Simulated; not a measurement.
# O12Ni2Re2As4, PBE: a self-consistent calculation at fixed positions

Program: an electronic-structure code (development build), plane waves with its own PAW datasets. The cell is a known structure type with other elements put in, at an estimated volume. It was generated, and needn't be a real material.

## Input

Lengths are in Å, energies in eV and positions fractional. Keys for the starting density, mixing and convergence are left out.

```yaml
crystal:
  lattice:
    - [5.15361552, 5.15361552, 0.0]
    - [7.73042377, 2.57680825, -3.66621414]
    - [2.57680825, 7.73042377, -3.66621414]
  atoms:
    - { symbol: O, position: [0.4852, 0.7574, 0.7574] }
    - { symbol: O, position: [0.9852, 0.2574, 0.2574] }
    - { symbol: O, position: [0.0148, 0.7426, 0.7426] }
    - { symbol: O, position: [0.5148, 0.2426, 0.2426] }
    - { symbol: Ni, position: [0.0, 0.5, 0.5], spin: 2.0 }
    - { symbol: Ni, position: [0.5, 0.0, 0.0], spin: -2.0 }
    - { symbol: Re, position: [0.0, 0.0, 0.0], spin: 2.0 }
    - { symbol: Re, position: [0.5, 0.5, 0.5], spin: -2.0 }
    - { symbol: As, position: [0.25, 0.0, 0.5] }
    - { symbol: As, position: [0.75, 0.5, 0.0] }
    - { symbol: As, position: [0.25, 0.5, 0.0] }
    - { symbol: As, position: [0.75, 0.0, 0.5] }
    - { symbol: O, position: [0.2438, 0.0251, 0.9749] }
    - { symbol: O, position: [0.7438, 0.5251, 0.4749] }
    - { symbol: O, position: [0.0251, 0.7562, 0.2438] }
    - { symbol: O, position: [0.5251, 0.2562, 0.7438] }
    - { symbol: O, position: [0.2562, 0.4749, 0.5251] }
    - { symbol: O, position: [0.7562, 0.9749, 0.0251] }
    - { symbol: O, position: [0.4749, 0.7438, 0.2562] }
    - { symbol: O, position: [0.9749, 0.2438, 0.7562] }
kpoints:
  mp_grid: { grid: [6, 4, 4], shift: [0.0, 0.5, 0.5] }
magnetization:
  spin_polarized: true
scf:
  occupations: { method: gaussian, width: 0.0256 }
hamiltonian:
  pseudopotentials: { kind: paw }
  xc: pbe
basis:
  ecutwfc: 420
```

## Result

- Free energy: -59623.4488 eV per cell, -2981.1724 eV per atom (its zero depends on the PAW datasets)
- Energy extrapolated to zero smearing: -59623.4467 eV per cell
- Valence electrons: 198
- k-points at the start of the run: 48
- Spin: collinear
- Total spin moment of the cell: about -0.8 μB

Electrons near each atom are the smooth valence density's integral over a sphere (radii in Å: O 0.95, Ni 1.38, Re 1.40, As 1.40). The spheres may overlap, only waves up to 11 Å⁻¹ are summed, and the values aren't ionic charges. The spin moments are the program's own, from other spheres that don't overlap.

| Atom | Electrons | Spin moment, μB |
|---|---|---|
| O 1 | 5.85 | 0.06 |
| O 2 | 5.85 | -0.07 |
| O 3 | 5.85 | -0.07 |
| O 4 | 5.85 | 0.06 |
| Ni 5 | 19.06 | 1.53 |
| Ni 6 | 19.06 | -1.54 |
| Re 7 | 16.57 | -0.03 |
| Re 8 | 16.57 | -0.06 |
| As 9 | 13.57 | -0.08 |
| As 10 | 13.57 | -0.08 |
| As 11 | 13.57 | -0.08 |
| As 12 | 13.57 | -0.08 |
| O 13 | 5.85 | -0.07 |
| O 14 | 5.85 | 0.07 |
| O 15 | 5.85 | 0.06 |
| O 16 | 5.85 | -0.07 |
| O 17 | 5.85 | 0.07 |
| O 18 | 5.85 | -0.07 |
| O 19 | 5.85 | -0.07 |
| O 20 | 5.85 | 0.06 |

Long-wave Fourier components of the smooth valence density, as its integral over the cell times exp(-iG·r), in electrons:

| h k l | d, Å | Re | Im |
|---|---|---|---|
| 1 1 0 | 4.216 | -6.87 | 0.00 |
| 1 0 1 | 4.216 | -6.87 | 0.00 |
| 1 1 2 | 4.216 | -6.87 | 0.00 |
| 1 2 1 | 4.216 | -6.87 | 0.00 |
| 0 1 1 | 3.666 | 23.8 | 0.00 |
| 0 1 -1 | 3.644 | 22.9 | 0.00 |
| 2 2 2 | 3.644 | 22.9 | 0.00 |
| 0 0 2 | 2.585 | 57.7 | 0.00 |
| 0 2 0 | 2.585 | 57.7 | 0.00 |
| 2 1 1 | 2.585 | 57.7 | 0.00 |
| 2 3 3 | 2.585 | 57.7 | 0.00 |
| 2 3 1 | 2.577 | 59.8 | 0.00 |
| 2 1 3 | 2.577 | 59.8 | 0.00 |
| 1 0 -1 | 2.208 | -12.6 | 0.00 |

This state isn't known to be the ground state.
